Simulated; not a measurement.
# P2, B3LYP5: a self-consistent calculation at fixed positions

Program: an electronic-structure code (development build), plane waves with its own PAW datasets. The system is an isolated atom, molecule or cluster in a periodic box.

## Input

Lengths are in Å, energies in eV and positions fractional. Keys for the starting density, mixing and convergence are left out.

```yaml
crystal:
  lattice:
    - [12.076534, 0.0, 0.0]
    - [0.0, 12.076534, 0.0]
    - [0.0, 0.0, 12.076534]
  atoms:
    - { symbol: P, position: [0.5, 0.5, 0.411159683], spin: 2.0 }
    - { symbol: P, position: [0.5, 0.5, 0.588840317] }
kpoints:
  mp_grid: { grid: [1, 1, 1], shift: [0, 0, 0] }
magnetization:
  spin_polarized: true
scf:
  occupations: { method: gaussian, width: 0.1466 }
hamiltonian:
  pseudopotentials: { kind: paw }
  xc: b3lyp5
basis:
  ecutwfc: 420
```

## Result

- Free energy: -1515.0435 eV per cell, -757.5217 eV per atom (its zero depends on the PAW datasets)
- Valence electrons: 10
- k-points at the start of the run: 1
- Spin: collinear, with every site's spin moment under 0.01 μB

Electrons near each atom are the smooth valence density's integral over a sphere (radii in Å: P 1.39). The spheres may overlap, only waves up to 11 Å⁻¹ are summed, and the values aren't ionic charges.

| Atom | Electrons |
|---|---|
| P 1 | 4.10 |
| P 2 | 4.10 |

Long-wave Fourier components of the smooth valence density, as its integral over the cell times exp(-iG·r), in electrons:

| h k l | d, Å | Re | Im |
|---|---|---|---|
| 0 0 1 | 12.076 | -7.97 | 0.00 |
| 0 1 0 | 12.076 | -9.32 | 0.00 |
| 1 0 0 | 12.076 | -9.32 | 0.00 |
| 0 1 1 | 8.539 | 7.43 | 0.00 |
| 0 1 -1 | 8.539 | 7.43 | 0.00 |
| 1 0 1 | 8.539 | 7.43 | 0.00 |
| 1 0 -1 | 8.539 | 7.43 | 0.00 |
| 1 1 0 | 8.539 | 8.70 | 0.00 |
| 1 -1 0 | 8.539 | 8.70 | 0.00 |
| 1 1 1 | 6.972 | -6.94 | 0.00 |
| 1 1 -1 | 6.972 | -6.94 | 0.00 |
| 1 -1 1 | 6.972 | -6.94 | 0.00 |
| 1 -1 -1 | 6.972 | -6.94 | 0.00 |
| 0 0 2 | 6.038 | 3.52 | 0.00 |

This state isn't known to be the ground state.
